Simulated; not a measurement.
# S8Ir4, a composed functional: a self-consistent calculation at fixed positions

Program: an electronic-structure code (development build), plane waves with its own PAW datasets. The cell is a known structure type with other elements put in, then strained and with its atoms displaced. It was generated, and needn't be a real material.

## Input

Lengths are in Å, energies in eV and positions fractional. Keys for the starting density, mixing and convergence are left out.

```yaml
crystal:
  lattice:
    - [5.467334, -0.061059, 0.105418]
    - [-0.061059, 5.660046, 0.010459]
    - [0.105418, 0.010459, 5.479583]
  atoms:
    - { symbol: S, position: [0.383063, 0.38188, 0.370681] }
    - { symbol: S, position: [0.11987, 0.627201, 0.873597] }
    - { symbol: S, position: [0.894116, 0.11661, 0.620564] }
    - { symbol: S, position: [0.612361, 0.886842, 0.124165] }
    - { symbol: S, position: [0.62292, 0.626369, 0.624967] }
    - { symbol: S, position: [0.87077, 0.393776, 0.149495] }
    - { symbol: S, position: [0.119236, 0.869398, 0.375552] }
    - { symbol: S, position: [0.361944, 0.11119, 0.891331] }
    - { symbol: Ir, position: [0.00372, 0.983718, 0.986385] }
    - { symbol: Ir, position: [0.501234, 0.00179, 0.507745] }
    - { symbol: Ir, position: [0.506282, 0.516603, 0.007094] }
    - { symbol: Ir, position: [0.991809, 0.507882, 0.495539] }
kpoints:
  mp_grid: { grid: [4, 3, 4], shift: [0.0, 0.0, 0.0] }
magnetization:
  spin_polarized: false
scf:
  occupations: { method: tetrahedron }
  lower_state_search: "off"
hamiltonian:
  pseudopotentials: { kind: paw }
  xc: { exchange: r2scan, correlation: pbe }
total_charge: 2
basis:
  ecutwfc: 500
```

## Result

- Free energy: -55070.3333 eV per cell, -4589.1944 eV per atom (its zero depends on the PAW datasets)
- Valence electrons: 114
- k-points at the start of the run: 26
- Spin: not polarised

Electrons near each atom are the smooth valence density's integral over a sphere (radii in Å: S 1.32, Ir 1.40). The spheres may overlap, only waves up to 11 Å⁻¹ are summed, and the values aren't ionic charges.

| Atom | Electrons |
|---|---|
| S 1 | 5.68 |
| S 2 | 5.71 |
| S 3 | 5.67 |
| S 4 | 5.76 |
| S 5 | 5.76 |
| S 6 | 5.73 |
| S 7 | 5.70 |
| S 8 | 5.79 |
| Ir 9 | 16.58 |
| Ir 10 | 16.34 |
| Ir 11 | 16.46 |
| Ir 12 | 16.63 |

Long-wave Fourier components of the smooth valence density, as its integral over the cell times exp(-iG·r), in electrons:

| h k l | d, Å | Re | Im |
|---|---|---|---|
| 0 1 0 | 5.659 | 0.11 | 4.49 |
| 0 0 1 | 5.476 | -0.28 | -0.06 |
| 1 0 0 | 5.463 | 0.28 | 0.58 |
| 1 -1 0 | 3.975 | 0.03 | -2.78 |
| 1 0 1 | 3.945 | -0.17 | 0.01 |
| 0 1 1 | 3.944 | -0.14 | 5.30 |
| 0 1 -1 | 3.927 | 1.18 | -0.95 |
| 1 1 0 | 3.888 | -0.18 | -1.19 |
| 1 0 -1 | 3.795 | -1.15 | -2.30 |
| 1 -1 1 | 3.256 | 33.8 | 0.90 |
| 1 1 1 | 3.217 | 33.7 | -0.50 |
| 1 -1 -1 | 3.179 | 33.8 | -1.14 |
| 1 1 -1 | 3.126 | 32.6 | -1.26 |
| 0 2 0 | 2.829 | 38.4 | -1.23 |

This state isn't known to be the ground state.
